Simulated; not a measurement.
# Pb4Mg4F2, HSE06: a self-consistent calculation at fixed positions

Program: an electronic-structure code (development build), plane waves with its own PAW datasets. The cell is a known structure type with other elements put in, at an estimated volume. It was generated, and needn't be a real material.

## Input

Lengths are in Å, energies in eV and positions fractional. Keys for the starting density, mixing and convergence are left out.

```yaml
crystal:
  lattice:
    - [4.598819, 0.0, 0.0]
    - [0.0, 4.598819, 0.0]
    - [0.0, 0.0, 11.13834]
  atoms:
    - { symbol: Pb, position: [0.0, 0.5, 0.867] }
    - { symbol: Pb, position: [0.5, 0.0, 0.133] }
    - { symbol: Mg, position: [0.0, 0.0, 0.0] }
    - { symbol: Mg, position: [0.5, 0.5, 0.0] }
    - { symbol: Mg, position: [0.0, 0.5, 0.631] }
    - { symbol: Mg, position: [0.5, 0.0, 0.369] }
    - { symbol: F, position: [0.0, 0.5, 0.253] }
    - { symbol: F, position: [0.5, 0.0, 0.747] }
    - { symbol: Pb, position: [0.0, 0.0, 0.5] }
    - { symbol: Pb, position: [0.5, 0.5, 0.5] }
kpoints:
  mp_grid: { grid: [3, 3, 1], shift: [0, 0, 0] }
magnetization:
  spin_polarized: false
scf:
  occupations: { method: fermi_dirac }
hamiltonian:
  pseudopotentials: { kind: paw }
  xc: hse06
basis:
  ecutwfc: 420
```

## Result

The hybrid ran on the mesh above. Its free energy and density were then corrected to a 4×4×2 mesh, by adding the change that a PBE run showed between the two meshes.

- Free energy: -56946.0803 eV per cell, -5694.6080 eV per atom (its zero depends on the PAW datasets)
- Valence electrons: 110
- k-points at the start of the run: 3
- Spin: not polarised

Electrons near each atom are the smooth valence density's integral over a sphere (radii in Å: Pb 1.40, Mg 1.40, F 0.96). The spheres may overlap, only waves up to 11 Å⁻¹ are summed, and the values aren't ionic charges.

| Atom | Electrons |
|---|---|
| Pb 1 | 12.19 |
| Pb 2 | 12.19 |
| Mg 3 | 9.09 |
| Mg 4 | 9.09 |
| Mg 5 | 9.16 |
| Mg 6 | 9.16 |
| F 7 | 6.62 |
| F 8 | 6.62 |
| Pb 9 | 12.19 |
| Pb 10 | 12.19 |

Long-wave Fourier components of the smooth valence density, as its integral over the cell times exp(-iG·r), in electrons:

| h k l | d, Å | Re | Im |
|---|---|---|---|
| 0 0 1 | 11.138 | -2.80 | 0.00 |
| 0 0 2 | 5.569 | 23.1 | 0.00 |
| 0 1 1 | 4.251 | 0.00 | -13.6 |
| 0 1 -1 | 4.251 | 0.00 | 13.6 |
| 1 0 1 | 4.251 | 0.00 | 13.6 |
| 1 0 -1 | 4.251 | 0.00 | -13.6 |
| 0 0 3 | 3.713 | -4.44 | 0.00 |
| 0 1 2 | 3.546 | 0.00 | -2.73 |
| 0 1 -2 | 3.546 | 0.00 | 2.73 |
| 1 0 2 | 3.546 | 0.00 | 2.73 |
| 1 0 -2 | 3.546 | 0.00 | -2.73 |
| 1 1 0 | 3.252 | -12.0 | 0.00 |
| 1 -1 0 | 3.252 | -12.0 | 0.00 |
| 1 1 1 | 3.122 | -1.68 | 0.00 |

This state isn't known to be the ground state.
